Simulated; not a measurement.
# FeMnF5, r2SCAN: a self-consistent calculation at fixed positions

Program: an electronic-structure code (development build), plane waves with its own PAW datasets. The cell is a known structure type with other elements put in, at an estimated volume. It was generated, and needn't be a real material.

## Input

Lengths are in Å, energies in eV and positions fractional. Keys for the starting density, mixing and convergence are left out.

```yaml
crystal:
  lattice:
    - [0.0, 0.0, 3.56596293]
    - [3.72339172, -3.10896632, 1.78298146]
    - [3.72339172, 3.10896632, -1.78298146]
  atoms:
    - { symbol: Fe, position: [0.0, 0.0, 0.0] }
    - { symbol: Mn, position: [0.0, 0.5, 0.5] }
    - { symbol: F, position: [0.0, 0.742, 0.742] }
    - { symbol: F, position: [0.0, 0.258, 0.258] }
    - { symbol: F, position: [0.5, 0.5, 0.5] }
    - { symbol: F, position: [0.709, 0.791, 0.209] }
    - { symbol: F, position: [0.291, 0.209, 0.791] }
kpoints:
  mp_grid: { grid: [6, 4, 4], shift: [0.5, 0.5, 0.5] }
magnetization:
  spin_polarized: true
scf:
  occupations: { method: cold, width: 0.0553 }
hamiltonian:
  pseudopotentials: { kind: paw }
  xc: r2scan
basis:
  ecutwfc: 500
```

## Result

- Free energy: -12441.5124 eV per cell, -1777.3589 eV per atom (its zero depends on the PAW datasets)
- Energy extrapolated to zero smearing: -12441.5120 eV per cell
- Valence electrons: 66
- k-points at the start of the run: 30
- Spin: collinear
- Total spin moment of the cell: about 0.0 μB

Electrons near each atom are the smooth valence density's integral over a sphere (radii in Å: Fe 1.40, Mn 1.40, F 0.96). The spheres may overlap, only waves up to 11 Å⁻¹ are summed, and the values aren't ionic charges. The spin moments are the program's own, from other spheres that don't overlap.

| Atom | Electrons | Spin moment, μB |
|---|---|---|
| Fe 1 | 15.32 | -3.34 |
| Mn 2 | 16.75 | 3.16 |
| F 3 | 6.83 | 0.00 |
| F 4 | 6.83 | 0.00 |
| F 5 | 6.89 | 0.06 |
| F 6 | 6.80 | -0.02 |
| F 7 | 6.80 | -0.02 |

Long-wave Fourier components of the smooth valence density, as its integral over the cell times exp(-iG·r), in electrons:

| h k l | d, Å | Re | Im |
|---|---|---|---|
| 0 0 1 | 4.773 | -2.69 | 0.00 |
| 0 1 0 | 4.773 | -2.69 | 0.00 |
| 0 1 1 | 3.723 | 29.7 | 0.00 |
| 1 0 -1 | 3.216 | -5.17 | 0.00 |
| 1 1 0 | 3.216 | -5.17 | 0.00 |
| 0 1 -1 | 3.109 | 28.9 | 0.00 |
| 1 0 0 | 3.093 | 24.5 | 0.00 |
| 1 1 -1 | 3.093 | 24.5 | 0.00 |
| 0 0 2 | 2.386 | 5.65 | 0.00 |
| 0 2 0 | 2.386 | 5.65 | 0.00 |
| 1 0 -2 | 2.379 | 2.06 | 0.00 |
| 1 1 1 | 2.379 | 2.06 | 0.00 |
| 1 2 0 | 2.379 | 2.06 | 0.00 |
| 1 -1 -1 | 2.379 | 2.06 | 0.00 |

This state isn't known to be the ground state.
